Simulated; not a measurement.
# Sr3F3O3Mo, RPBE with spin-orbit coupling: a self-consistent calculation at fixed positions

Program: an electronic-structure code (development build), plane waves with its own PAW datasets. The cell is a known structure type with other elements put in, at an estimated volume. It was generated, and needn't be a real material.

## Input

Lengths are in Å, energies in eV and positions fractional. Keys for the starting density, mixing and convergence are left out.

```yaml
crystal:
  lattice:
    - [0.0, -3.501809, 5.037797]
    - [2.958898, -1.872857, -5.037797]
    - [6.360823, 0.0, 0.0]
  atoms:
    - { symbol: Sr, position: [0.2275, 0.455, 0.3175] }
    - { symbol: F, position: [0.8246, 0.9566, 0.6908] }
    - { symbol: F, position: [0.3526, 0.1772, 0.6908] }
    - { symbol: F, position: [0.132, 0.4846, 0.6908] }
    - { symbol: O, position: [0.2542, 0.1548, 0.1533] }
    - { symbol: O, position: [0.6919, 0.9461, 0.1533] }
    - { symbol: O, position: [0.9006, 0.5925, 0.1533] }
    - { symbol: Mo, position: [0.0, 0.0, 0.0] }
    - { symbol: Sr, position: [0.7349, 0.4698, 0.7953] }
    - { symbol: Sr, position: [0.51, 0.02, 0.47] }
kpoints:
  mp_grid: { grid: [4, 4, 4], shift: [0.0, 0.0, 0.5] }
magnetization:
  noncollinear: true
  spin_orbit: true
scf:
  occupations: { method: fermi_dirac, width: 0.0505 }
hamiltonian:
  pseudopotentials: { kind: paw_fr }
  xc: rpbe
basis:
  ecutwfc: 420
```

## Result

- Free energy: -19767.7468 eV per cell, -1976.7747 eV per atom (its zero depends on the PAW datasets)
- Energy extrapolated to zero smearing: -19767.6827 eV per cell
- Valence electrons: 83
- k-points at the start of the run: 64 (the crystal's symmetry wasn't imposed)
- Spin: spinor wavefunctions, with every site's spin moment under 0.01 μB

Electrons near each atom are the smooth valence density's integral over a sphere (radii in Å: Sr 1.40, F 0.96, O 0.95, Mo 1.40). The spheres may overlap, only waves up to 11 Å⁻¹ are summed, and the values aren't ionic charges.

| Atom | Electrons |
|---|---|
| Sr 1 | 8.05 |
| F 2 | 6.74 |
| F 3 | 6.74 |
| F 4 | 6.74 |
| O 5 | 5.67 |
| O 6 | 5.67 |
| O 7 | 5.67 |
| Mo 8 | 13.13 |
| Sr 9 | 8.03 |
| Sr 10 | 8.09 |

Long-wave Fourier components of the smooth valence density, as its integral over the cell times exp(-iG·r), in electrons:

| h k l | d, Å | Re | Im |
|---|---|---|---|
| 0 0 1 | 5.283 | 5.54 | 3.24 |
| 1 0 0 | 5.038 | 9.96 | -0.78 |
| 0 1 1 | 5.038 | 9.96 | 0.78 |
| 1 -1 0 | 5.038 | 9.96 | 0.78 |
| 0 1 0 | 4.413 | 10.2 | -8.23 |
| 1 0 1 | 4.413 | 10.2 | 8.23 |
| 1 -1 -1 | 4.413 | 10.2 | -8.23 |
| 1 0 -1 | 3.176 | 16.3 | 4.94 |
| 1 -1 1 | 3.176 | 16.3 | -4.94 |
| 0 1 2 | 3.176 | 16.3 | -4.94 |
| 1 1 1 | 3.068 | 9.92 | -1.72 |
| 1 -2 -1 | 3.068 | 9.92 | -1.72 |
| 2 -1 0 | 3.068 | 9.92 | 1.72 |
| 0 1 -1 | 2.722 | 0.82 | 3.65 |

A later search on this cell and these settings reached a state 94 meV per atom lower, so the state above isn't the ground state.
